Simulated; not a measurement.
# Sb2S8Ba2B2, r2SCAN: a self-consistent calculation at fixed positions

Program: an electronic-structure code (development build), plane waves with its own PAW datasets. The cell is a crystal's, with a point defect. It was generated, and needn't be a real material. It carries a charge of -2 e.

## Input

Lengths are in Å, energies in eV and positions fractional. Keys for the starting density, mixing and convergence are left out.

```yaml
crystal:
  lattice:
    - [-0.006915, 6.198082, 0.001772]
    - [7.438757, -3.107338, -0.000873]
    - [1.508466, -0.003785, -7.34617]
  atoms:
    - { symbol: Sb, position: [0.450492, 0.903352, 0.251534] }
    - { symbol: S, position: [0.548508, 0.091959, 0.744435] }
    - { symbol: Ba, position: [0.818649, 0.643019, 0.694402] }
    - { symbol: Ba, position: [0.180064, 0.361172, 0.304952] }
    - { symbol: S, position: [0.34362, 0.682539, 0.551316] }
    - { symbol: S, position: [0.658212, 0.318581, 0.450764] }
    - { symbol: Sb, position: [0.968182, 0.929374, 0.31371] }
    - { symbol: S, position: [0.032176, 0.071324, 0.68407] }
    - { symbol: S, position: [0.61933, 0.72438, 0.070062] }
    - { symbol: S, position: [0.890631, 0.282845, 0.925315] }
    - { symbol: S, position: [0.393699, 0.288362, 0.930797] }
    - { symbol: S, position: [0.105731, 0.720719, 0.075171] }
    - { symbol: B, position: [0.898222, 0.79357, 0.158907] }
    - { symbol: B, position: [0.102495, 0.207044, 0.847684] }
kpoints:
  mp_grid: { grid: [3, 3, 3], shift: [0.5, 0.0, 0.5] }
magnetization:
  spin_polarized: false
scf:
  occupations: { method: fermi_dirac }
  lower_state_search: "off"
hamiltonian:
  pseudopotentials: { kind: paw }
  xc: r2scan
total_charge: -2
basis:
  ecutwfc: 500
```

## Result

- Free energy: -32478.1607 eV per cell, -2319.8686 eV per atom (its zero depends on the PAW datasets)
- Energy extrapolated to zero smearing: -32478.0630 eV per cell
- Valence electrons: 106
- k-points at the start of the run: 14
- Spin: not polarised

Electrons near each atom are the smooth valence density's integral over a sphere (radii in Å: Sb 1.40, S 1.32, Ba 1.40, B 1.15). The spheres may overlap, only waves up to 11 Å⁻¹ are summed, and the values aren't ionic charges.

| Atom | Electrons |
|---|---|
| Sb 1 | 13.02 |
| S 2 | 4.98 |
| Ba 3 | 7.40 |
| Ba 4 | 7.40 |
| S 5 | 5.34 |
| S 6 | 5.18 |
| Sb 7 | 13.95 |
| S 8 | 5.60 |
| S 9 | 5.63 |
| S 10 | 5.51 |
| S 11 | 5.49 |
| S 12 | 5.64 |
| B 13 | 4.12 |
| B 14 | 3.50 |

Long-wave Fourier components of the smooth valence density, as the integral over the cell of the density times exp(-iG·r), in electrons:

| h k l | d, Å | Re | Im |
|---|---|---|---|
| 0 0 1 | 7.346 | -1.49 | -15.9 |
| 0 1 0 | 7.283 | 15.1 | 8.58 |
| 0 1 1 | 5.787 | 13.4 | -14.4 |
| 1 -1 0 | 5.707 | 5.51 | 0.44 |
| 1 0 0 | 5.699 | 5.37 | -0.46 |
| 0 1 -1 | 4.719 | -17.2 | 11.1 |
| 1 -1 -1 | 4.691 | -7.52 | 0.32 |
| 1 0 1 | 4.684 | -9.02 | -0.53 |
| 1 -1 1 | 4.343 | 4.80 | 0.79 |
| 1 0 -1 | 4.341 | 6.05 | -0.23 |
| 1 -2 0 | 3.826 | -1.58 | 0.75 |
| 1 1 0 | 3.818 | -0.81 | -0.95 |
| 0 0 2 | 3.673 | -17.4 | 4.63 |
| 0 2 0 | 3.642 | -8.36 | 12.5 |

This state isn't known to be the ground state.
